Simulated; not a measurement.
# O4Ta4, PBE: a self-consistent calculation at fixed positions

Program: an electronic-structure code (development build), plane waves with its own PAW datasets. The cell is strained, with displaced atoms. It was generated, and needn't be a real material.

## Input

Lengths are in Å, energies in eV and positions fractional. Keys for the starting density, mixing and convergence are left out.

```yaml
crystal:
  lattice:
    - [-2.176273, 4.395745, 2.205626]
    - [2.202346, -2.180942, 4.403463]
    - [2.199372, 2.203131, 0.012581]
  atoms:
    - { symbol: O, position: [0.995374, 0.010678, 0.988438] }
    - { symbol: O, position: [0.964078, 0.469966, 0.510369] }
    - { symbol: O, position: [0.519331, 0.743744, 0.685064] }
    - { symbol: O, position: [0.561086, 0.228376, 0.224965] }
    - { symbol: Ta, position: [0.27775, 0.336171, 0.867141] }
    - { symbol: Ta, position: [0.235172, 0.924915, 0.33965] }
    - { symbol: Ta, position: [0.756418, 0.085602, 0.616813] }
    - { symbol: Ta, position: [0.724885, 0.655153, 0.135565] }
kpoints:
  mp_grid: { grid: [4, 4, 6], shift: [0.5, 0.0, 0.5] }
magnetization:
  spin_polarized: false
scf:
  occupations: { method: fermi_dirac, width: 0.0377 }
  lower_state_search: "off"
hamiltonian:
  pseudopotentials: { kind: paw }
  xc: pbe
basis:
  ecutwfc: 420
```

## Result

- Free energy: -41994.5444 eV per cell, -5249.3180 eV per atom (its zero depends on the PAW datasets)
- Energy extrapolated to zero smearing: -41994.5329 eV per cell
- Valence electrons: 76
- k-points at the start of the run: 48
- Spin: not polarised

Electrons near each atom are the smooth valence density's integral over a sphere (radii in Å: O 0.95, Ta 1.40). The spheres may overlap, only waves up to 11 Å⁻¹ are summed, and the values aren't ionic charges.

| Atom | Electrons |
|---|---|
| O 1 | 6.00 |
| O 2 | 5.70 |
| O 3 | 5.95 |
| O 4 | 5.88 |
| Ta 5 | 11.57 |
| Ta 6 | 11.78 |
| Ta 7 | 12.18 |
| Ta 8 | 11.97 |

Long-wave Fourier components of the smooth valence density, as its integral over the cell times exp(-iG·r), in electrons:

| h k l | d, Å | Re | Im |
|---|---|---|---|
| 0 1 0 | 5.306 | 7.53 | -2.23 |
| 1 0 0 | 5.065 | -1.69 | 4.00 |
| 1 -1 0 | 4.022 | 7.05 | -0.13 |
| 1 1 0 | 3.387 | -2.06 | -2.45 |
| 1 0 1 | 2.981 | -0.23 | -2.06 |
| 0 0 1 | 2.971 | -0.83 | -1.00 |
| 0 1 1 | 2.656 | 1.44 | -2.40 |
| 0 2 0 | 2.653 | 1.18 | -1.26 |
| 1 -1 1 | 2.649 | -0.74 | -0.29 |
| 1 1 1 | 2.551 | -6.11 | 0.85 |
| 1 -2 0 | 2.534 | -2.47 | -3.42 |
| 2 0 0 | 2.532 | -6.73 | -2.06 |
| 0 1 -1 | 2.532 | -5.02 | 0.21 |
| 2 -1 0 | 2.454 | -5.12 | -2.88 |

This state isn't known to be the ground state.
